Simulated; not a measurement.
# MgBa2H4, a composed functional: a self-consistent calculation at fixed positions

Program: an electronic-structure code (development build), plane waves with its own PAW datasets. The cell is a known structure type with other elements put in, then strained and with its atoms displaced. It was generated, and needn't be a real material.

## Input

Lengths are in Å, energies in eV and positions fractional. Keys for the starting density, mixing and convergence are left out.

```yaml
crystal:
  lattice:
    - [-0.022437, 4.204973, 0.023237]
    - [4.068417, -0.022437, -0.055928]
    - [2.117162, 2.052141, -6.726982]
  atoms:
    - { symbol: Mg, position: [0.042374, 0.038775, 0.963812] }
    - { symbol: Ba, position: [0.328135, 0.347748, 0.346179] }
    - { symbol: Ba, position: [0.67025, 0.629324, 0.675785] }
    - { symbol: H, position: [0.101612, 0.151722, 0.704734] }
    - { symbol: H, position: [0.869896, 0.887689, 0.301735] }
    - { symbol: H, position: [0.467359, 0.016389, 0.991584] }
    - { symbol: H, position: [0.041217, 0.559273, 0.987659] }
kpoints:
  mp_grid: { grid: [5, 5, 3], shift: [0.5, 0.5, 0.0] }
magnetization:
  spin_polarized: false
scf:
  occupations: { method: fermi_dirac, width: 0.1302 }
  lower_state_search: "off"
hamiltonian:
  pseudopotentials: { kind: paw }
  xc: { exchange: r2scan, correlation: pbesol }
basis:
  ecutwfc: 500
```

## Result

- Free energy: -13944.0975 eV per cell, -1992.0139 eV per atom (its zero depends on the PAW datasets)
- Energy extrapolated to zero smearing: -13944.0234 eV per cell
- Valence electrons: 34
- k-points at the start of the run: 38
- Spin: not polarised

Electrons near each atom are the smooth valence density's integral over a sphere (radii in Å: Mg 1.40, Ba 1.40, H 0.66). The spheres may overlap, only waves up to 11 Å⁻¹ are summed, and the values aren't ionic charges.

| Atom | Electrons |
|---|---|
| Mg 1 | 9.05 |
| Ba 2 | 7.44 |
| Ba 3 | 7.47 |
| H 4 | 0.70 |
| H 5 | 0.64 |
| H 6 | 0.67 |
| H 7 | 0.66 |

Long-wave Fourier components of the smooth valence density, as its integral over the cell times exp(-iG·r), in electrons:

| h k l | d, Å | Re | Im |
|---|---|---|---|
| 0 0 1 | 6.708 | 2.17 | 2.74 |
| 1 0 0 | 4.025 | 4.03 | -2.44 |
| 1 0 1 | 3.999 | 3.33 | -0.35 |
| 0 1 1 | 3.922 | 5.34 | -0.07 |
| 0 1 0 | 3.863 | 2.57 | -2.23 |
| 0 0 2 | 3.354 | 2.94 | 4.08 |
| 1 0 -1 | 3.080 | 12.0 | -3.45 |
| 0 1 2 | 3.051 | 12.3 | 1.52 |
| 1 0 2 | 3.046 | 12.4 | -0.04 |
| 0 1 -1 | 2.968 | 11.4 | -1.90 |
| 1 -1 0 | 2.939 | 13.2 | -0.61 |
| 1 1 1 | 2.908 | 12.9 | -1.70 |
| 1 -1 -1 | 2.720 | 1.29 | -2.04 |
| 1 1 2 | 2.680 | 1.25 | 0.08 |

This state isn't known to be the ground state.
